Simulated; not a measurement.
# F6CuSn, PBE +U with spin-orbit coupling: a self-consistent calculation at fixed positions

Program: an electronic-structure code (development build), plane waves with its own PAW datasets. The cell is a known structure type with other elements put in, then strained and with its atoms displaced. It was generated, and needn't be a real material.

## Input

Lengths are in Å, energies in eV and positions fractional. Keys for the starting density, mixing and convergence are left out.

```yaml
crystal:
  lattice:
    - [5.129021, -0.011792, -0.030028]
    - [-2.503044, 4.545641, 0.072169]
    - [0.045669, -2.646127, 4.872293]
  atoms:
    - { symbol: F, position: [0.234352, 0.859455, 0.769308] }
    - { symbol: F, position: [0.758286, 0.158995, 0.263219] }
    - { symbol: F, position: [0.567122, 0.427417, 0.692963] }
    - { symbol: F, position: [0.451717, 0.60989, 0.29354] }
    - { symbol: F, position: [0.86775, 0.176452, 0.737333] }
    - { symbol: F, position: [0.148196, 0.916533, 0.255317] }
    - { symbol: Cu, position: [0.001717, 0.978816, 0.967299], spin: 1, spin_axis: [0.00824, -0.47724, 0.87874] }
    - { symbol: Sn, position: [0.480526, 0.001071, 0.507501] }
kpoints:
  mp_grid: { grid: [4, 5, 4], shift: [0.0, 0.0, 0.5] }
magnetization:
  noncollinear: true
  spin_orbit: true
scf:
  occupations: { method: fermi_dirac, width: 0.0433 }
hamiltonian:
  pseudopotentials: { kind: paw_fr }
  xc: pbe
  hubbard:
    projectors: all-electron-ortho-atomic
    sites: [{ species: Cu, l: d, u_eff: 2.16 }]
basis:
  ecutwfc: 420
```

## Result

- Free energy: -17500.3806 eV per cell, -2187.5476 eV per atom (its zero depends on the PAW datasets)
- Energy extrapolated to zero smearing: -17500.3806 eV per cell
- Valence electrons: 75
- k-points at the start of the run: 80
- Spin: spinor wavefunctions
- Total spin moment of the cell: about (-0.7, -0.1, 0.6) μB

Electrons near each atom are the smooth valence density's integral over a sphere (radii in Å: F 0.96, Cu 1.40, Sn 1.40). The spheres may overlap, only waves up to 11 Å⁻¹ are summed, and the values aren't ionic charges. The spin moments are the program's own, under a smooth weight round each atom that overlaps its neighbours', so an atom can show some of a neighbour's spin and they needn't add up to the total.

| Atom | Electrons | Spin moment (x, y, z), μB |
|---|---|---|
| F 1 | 6.76 | -0.10, -0.01, 0.08 |
| F 2 | 6.68 | -0.05, 0.00, 0.04 |
| F 3 | 6.78 | -0.01, 0.00, 0.01 |
| F 4 | 6.78 | -0.01, 0.00, 0.00 |
| F 5 | 6.73 | -0.04, 0.00, 0.03 |
| F 6 | 6.75 | -0.06, -0.01, 0.05 |
| Cu 7 | 18.44 | -0.56, -0.05, 0.48 |
| Sn 8 | 13.36 | -0.01, 0.00, 0.01 |

Eigenvalues of the Hubbard occupation matrices (spin and orbital together):

- Cu 7 3d: 0.27 0.99 0.99 0.99 0.99 0.99 1.00 1.00 1.00 1.00

Long-wave Fourier components of the smooth valence density, as its integral over the cell times exp(-iG·r), in electrons:

| h k l | d, Å | Re | Im |
|---|---|---|---|
| 0 0 1 | 4.906 | 1.13 | 3.59 |
| 1 0 0 | 4.352 | 3.32 | -1.00 |
| 1 -1 0 | 4.294 | 2.39 | -4.27 |
| 0 1 -1 | 4.217 | 4.04 | 2.43 |
| 0 1 0 | 4.017 | 30.3 | 0.32 |
| 1 -1 1 | 3.745 | 27.9 | -0.84 |
| 1 0 -1 | 3.739 | 28.7 | -4.71 |
| 1 0 1 | 2.922 | 23.2 | 2.72 |
| 1 -1 -1 | 2.883 | 14.1 | -2.66 |
| 0 1 -2 | 2.736 | 19.2 | -4.00 |
| 1 1 -1 | 2.611 | 14.4 | -0.14 |
| 1 -2 1 | 2.587 | 4.22 | -5.34 |
| 0 1 1 | 2.575 | 12.1 | 3.68 |
| 2 -1 0 | 2.564 | 2.15 | -2.68 |

This state isn't known to be the ground state.
